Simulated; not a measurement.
# Pd6Cd2, PBE with spin-orbit coupling: a self-consistent calculation at fixed positions

Program: an electronic-structure code (development build), plane waves with its own PAW datasets. The cell is a known structure type with other elements put in, then strained and with its atoms displaced. It was generated, and needn't be a real material.

## Input

Lengths are in Å, energies in eV and positions fractional. Keys for the starting density, mixing and convergence are left out.

```yaml
crystal:
  lattice:
    - [-0.030327, 0.003915, 6.24075]
    - [5.08214, -3.570278, 3.093724]
    - [5.133055, 3.599354, -3.142561]
  atoms:
    - { symbol: Pd, position: [0.488192, 0.004019, 0.494467] }
    - { symbol: Pd, position: [0.021025, 0.000453, 0.480454] }
    - { symbol: Pd, position: [0.498075, 0.491953, 0.000248] }
    - { symbol: Pd, position: [0.99725, 0.509939, 0.011675] }
    - { symbol: Cd, position: [0.481895, 0.988555, 0.026897] }
    - { symbol: Pd, position: [0.502259, 0.505004, 0.481487] }
    - { symbol: Pd, position: [0.020023, 0.486087, 0.523153] }
    - { symbol: Cd, position: [0.998955, 0.98164, 0.006535] }
kpoints:
  mp_grid: { grid: [4, 3, 3], shift: [0.5, 0.5, 0.0] }
magnetization:
  noncollinear: true
  spin_orbit: true
scf:
  occupations: { method: fermi_dirac, width: 0.0279 }
hamiltonian:
  pseudopotentials: { kind: paw_fr }
  xc: pbe
basis:
  ecutwfc: 420
```

## Result

- Free energy: -58356.1973 eV per cell, -7294.5247 eV per atom (its zero depends on the PAW datasets)
- Energy extrapolated to zero smearing: -58356.1817 eV per cell
- Valence electrons: 148
- k-points at the start of the run: 18
- Spin: spinor wavefunctions, with every site's spin moment under 0.01 μB

Electrons near each atom are the smooth valence density's integral over a sphere (radii in Å: Pd 1.40, Cd 1.40). The spheres may overlap, only waves up to 11 Å⁻¹ are summed, and the values aren't ionic charges.

| Atom | Electrons |
|---|---|
| Pd 1 | 16.84 |
| Pd 2 | 16.84 |
| Pd 3 | 16.82 |
| Pd 4 | 16.82 |
| Cd 5 | 18.47 |
| Pd 6 | 16.80 |
| Pd 7 | 16.80 |
| Cd 8 | 18.47 |

Long-wave Fourier components of the smooth valence density, as its integral over the cell times exp(-iG·r), in electrons:

| h k l | d, Å | Re | Im |
|---|---|---|---|
| 0 0 1 | 5.886 | 3.59 | -6.98 |
| 0 1 0 | 5.855 | 3.43 | 2.17 |
| 1 0 -1 | 5.348 | 0.97 | -0.60 |
| 1 1 0 | 5.303 | 0.03 | -2.38 |
| 0 1 1 | 5.107 | 3.49 | -0.64 |
| 1 0 0 | 4.711 | -0.10 | -6.47 |
| 1 1 -1 | 4.705 | 1.40 | 5.51 |
| 0 1 -1 | 3.587 | 2.51 | 8.61 |
| 1 0 -2 | 3.480 | 0.55 | -2.75 |
| 1 -1 -1 | 3.469 | 0.85 | -2.05 |
| 1 1 1 | 3.457 | -0.21 | 1.22 |
| 1 2 0 | 3.442 | -0.01 | -3.59 |
| 2 1 -1 | 3.120 | 2.65 | 8.27 |
| 0 1 2 | 3.083 | 3.43 | 2.20 |

This state isn't known to be the ground state.
